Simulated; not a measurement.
# Cd2Ge2Li4S8, a composed functional: a self-consistent calculation at fixed positions

Program: an electronic-structure code (development build), plane waves with its own PAW datasets. The cell is strained, with displaced atoms. It was generated, and needn't be a real material.

## Input

Lengths are in Å, energies in eV and positions fractional. Keys for the starting density, mixing and convergence are left out.

```yaml
crystal:
  lattice:
    - [7.680782, 0.165279, -0.116272]
    - [0.146319, 6.81813, -0.095759]
    - [-0.095706, -0.089034, 6.327068]
  atoms:
    - { symbol: Cd, position: [0.006536, 0.849594, 0.382003] }
    - { symbol: Cd, position: [0.49811, 0.143762, 0.879714] }
    - { symbol: Ge, position: [0.498214, 0.836855, 0.373973] }
    - { symbol: Ge, position: [0.006111, 0.181819, 0.870197] }
    - { symbol: Li, position: [0.746103, 0.665733, 0.878107] }
    - { symbol: Li, position: [0.769111, 0.309989, 0.370399] }
    - { symbol: Li, position: [0.244678, 0.661394, 0.882763] }
    - { symbol: Li, position: [0.243822, 0.3248, 0.371646] }
    - { symbol: S, position: [0.988853, 0.870306, 0.780394] }
    - { symbol: S, position: [0.50152, 0.133683, 0.268473] }
    - { symbol: S, position: [0.725107, 0.670183, 0.245747] }
    - { symbol: S, position: [0.769296, 0.338977, 0.763614] }
    - { symbol: S, position: [0.270274, 0.676446, 0.258287] }
    - { symbol: S, position: [0.242385, 0.316129, 0.760573] }
    - { symbol: S, position: [0.489034, 0.808458, 0.724985] }
    - { symbol: S, position: [0.992362, 0.198641, 0.238324] }
kpoints:
  mp_grid: { grid: [3, 3, 3], shift: [0.5, 0.0, 0.0] }
magnetization:
  spin_polarized: false
scf:
  occupations: { method: fermi_dirac }
  lower_state_search: "off"
hamiltonian:
  pseudopotentials: { kind: paw }
  xc: { exchange: r2scan, correlation: pbe }
basis:
  ecutwfc: 500
```

## Result

- Free energy: -33224.2193 eV per cell, -2076.5137 eV per atom (its zero depends on the PAW datasets)
- Energy extrapolated to zero smearing: -33224.2193 eV per cell
- Valence electrons: 128
- k-points at the start of the run: 14
- Spin: not polarised

Electrons near each atom are the smooth valence density's integral over a sphere (radii in Å: Cd 1.40, Ge 1.40, Li 1.40, S 1.32). The spheres may overlap, only waves up to 11 Å⁻¹ are summed, and the values aren't ionic charges.

| Atom | Electrons |
|---|---|
| Cd 1 | 18.72 |
| Cd 2 | 18.83 |
| Ge 3 | 13.43 |
| Ge 4 | 13.33 |
| Li 5 | 3.01 |
| Li 6 | 3.14 |
| Li 7 | 2.87 |
| Li 8 | 2.91 |
| S 9 | 5.47 |
| S 10 | 5.53 |
| S 11 | 5.43 |
| S 12 | 5.46 |
| S 13 | 5.50 |
| S 14 | 5.52 |
| S 15 | 5.47 |
| S 16 | 5.48 |

Long-wave Fourier components of the smooth valence density, as the integral over the cell of the density times exp(-iG·r), in electrons:

| h k l | d, Å | Re | Im |
|---|---|---|---|
| 1 0 0 | 7.673 | -0.19 | -1.33 |
| 0 1 0 | 6.811 | 29.9 | -0.59 |
| 0 0 1 | 6.323 | 0.40 | -0.01 |
| 1 1 0 | 5.205 | -1.62 | 1.12 |
| 1 -1 0 | 4.990 | -2.04 | -3.28 |
| 1 0 -1 | 4.952 | -6.34 | 5.08 |
| 1 0 1 | 4.811 | -6.04 | -3.67 |
| 0 1 -1 | 4.698 | -29.0 | -28.1 |
| 0 1 1 | 4.573 | 26.4 | -28.5 |
| 1 1 -1 | 4.101 | -7.18 | 5.12 |
| 1 1 1 | 3.941 | -6.21 | -5.18 |
| 1 -1 1 | 3.919 | -4.08 | -2.43 |
| 1 -1 -1 | 3.916 | -4.66 | 2.18 |
| 2 0 0 | 3.837 | 43.7 | 0.25 |

This state isn't known to be the ground state.
